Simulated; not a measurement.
# Ca3CuO, r2SCAN50: a self-consistent calculation at fixed positions

Program: an electronic-structure code (development build), plane waves with its own PAW datasets. The cell is a known structure type with other elements put in, at an estimated volume. It was generated, and needn't be a real material.

## Input

Lengths are in Å, energies in eV and positions fractional. Keys for the starting density, mixing and convergence are left out.

```yaml
crystal:
  lattice:
    - [4.66785302, 0.0, 0.0]
    - [0.0, 4.66785302, 0.0]
    - [0.0, 0.0, 4.66785302]
  atoms:
    - { symbol: Ca, position: [0.0, 0.5, 0.5] }
    - { symbol: Ca, position: [0.5, 0.0, 0.5] }
    - { symbol: Ca, position: [0.5, 0.5, 0.0] }
    - { symbol: Cu, position: [0.0, 0.0, 0.0], spin: 1.0 }
    - { symbol: O, position: [0.5, 0.5, 0.5] }
kpoints:
  mp_grid: { grid: [2, 2, 2], shift: [0, 0, 0] }
magnetization:
  spin_polarized: true
scf:
  occupations: { method: fermi_dirac }
hamiltonian:
  pseudopotentials: { kind: paw }
  xc: r2scan50
basis:
  ecutwfc: 500
```

## Result

The hybrid ran on the mesh above. Its free energy and density were then corrected to a 4×4×4 mesh, by adding the change that an r2SCAN run showed between the two meshes.

- Free energy: -12662.4719 eV per cell, -2532.4944 eV per atom (its zero depends on the PAW datasets)
- Valence electrons: 55
- k-points at the start of the run: 4
- Spin: collinear, with every site's spin moment under 0.01 μB

Electrons near each atom are the smooth valence density's integral over a sphere (radii in Å: Ca 1.40, Cu 1.40, O 0.95). The spheres may overlap, only waves up to 11 Å⁻¹ are summed, and the values aren't ionic charges.

| Atom | Electrons |
|---|---|
| Ca 1 | 8.46 |
| Ca 2 | 8.46 |
| Ca 3 | 8.46 |
| Cu 4 | 18.39 |
| O 5 | 5.80 |

Long-wave Fourier components of the smooth valence density, as its integral over the cell times exp(-iG·r), in electrons:

| h k l | d, Å | Re | Im |
|---|---|---|---|
| 0 0 1 | 4.668 | 4.20 | 0.00 |
| 0 1 0 | 4.668 | 4.20 | 0.00 |
| 1 0 0 | 4.668 | 4.20 | 0.00 |
| 0 1 1 | 3.301 | 14.1 | 0.00 |
| 0 1 -1 | 3.301 | 14.1 | 0.00 |
| 1 0 1 | 3.301 | 14.1 | 0.00 |
| 1 0 -1 | 3.301 | 14.1 | 0.00 |
| 1 1 0 | 3.301 | 14.1 | 0.00 |
| 1 -1 0 | 3.301 | 14.1 | 0.00 |
| 1 1 1 | 2.695 | 24.7 | 0.00 |
| 1 1 -1 | 2.695 | 24.7 | 0.00 |
| 1 -1 1 | 2.695 | 24.7 | 0.00 |
| 1 -1 -1 | 2.695 | 24.7 | 0.00 |
| 0 0 2 | 2.334 | 29.9 | 0.00 |

This state isn't known to be the ground state.
